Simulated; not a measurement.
# LaSb6, r2SCAN: a self-consistent calculation at fixed positions

Program: an electronic-structure code (development build), plane waves with its own PAW datasets. The cell is a crystal's, with a point defect. It was generated, and needn't be a real material.

## Input

Lengths are in Å, energies in eV and positions fractional. Keys for the starting density, mixing and convergence are left out.

```yaml
crystal:
  lattice:
    - [4.888136, -0.024914, -4.826886]
    - [-0.050232, 4.957167, -0.025318]
    - [5.066001, -0.07555, 5.00475]
  atoms:
    - { symbol: La, position: [0.997191, 0.991707, 0.011425] }
    - { symbol: Sb, position: [0.246414, 0.504413, 0.762918] }
    - { symbol: Sb, position: [0.765978, 0.515141, 0.242486] }
    - { symbol: Sb, position: [0.997101, 0.996327, 0.507272] }
    - { symbol: Sb, position: [0.492555, 0.020073, 0.000447] }
    - { symbol: Sb, position: [0.265259, 0.498845, 0.237882] }
    - { symbol: Sb, position: [0.759485, 0.51464, 0.748932] }
kpoints:
  mp_grid: { grid: [3, 4, 3], shift: [0.5, 0.5, 0.5] }
magnetization:
  spin_polarized: false
scf:
  occupations: { method: fermi_dirac, width: 0.0239 }
  lower_state_search: "off"
hamiltonian:
  pseudopotentials: { kind: paw }
  xc: r2scan
basis:
  ecutwfc: 500
```

## Result

- Free energy: -45260.2094 eV per cell, -6465.7442 eV per atom (its zero depends on the PAW datasets)
- Energy extrapolated to zero smearing: -45260.2076 eV per cell
- Valence electrons: 101
- k-points at the start of the run: 18
- Spin: not polarised

Electrons near each atom are the smooth valence density's integral over a sphere (radii in Å: La 1.40, Sb 1.40). The spheres may overlap, only waves up to 11 Å⁻¹ are summed, and the values aren't ionic charges.

| Atom | Electrons |
|---|---|
| La 1 | 8.16 |
| Sb 2 | 12.91 |
| Sb 3 | 12.93 |
| Sb 4 | 12.87 |
| Sb 5 | 12.90 |
| Sb 6 | 12.91 |
| Sb 7 | 12.90 |

Long-wave Fourier components of the smooth valence density, as its integral over the cell times exp(-iG·r), in electrons:

| h k l | d, Å | Re | Im |
|---|---|---|---|
| 0 0 1 | 7.120 | 11.4 | -0.06 |
| 1 0 0 | 6.869 | 9.83 | -0.25 |
| 1 0 1 | 4.974 | -16.7 | -1.06 |
| 0 1 0 | 4.956 | -16.8 | 1.65 |
| 1 0 -1 | 4.913 | -16.7 | -3.01 |
| 0 1 -1 | 4.109 | 4.09 | -1.25 |
| 1 -1 0 | 4.033 | 6.89 | -2.21 |
| 0 1 1 | 4.028 | 3.30 | -1.16 |
| 1 1 0 | 4.006 | 3.12 | 2.00 |
| 0 0 2 | 3.560 | -14.9 | -2.69 |
| 1 -1 1 | 3.546 | -14.8 | -1.73 |
| 1 1 -1 | 3.506 | -15.0 | 2.17 |
| 1 1 1 | 3.476 | -14.8 | 1.62 |
| 1 -1 -1 | 3.473 | -14.6 | 0.32 |

This state isn't known to be the ground state.
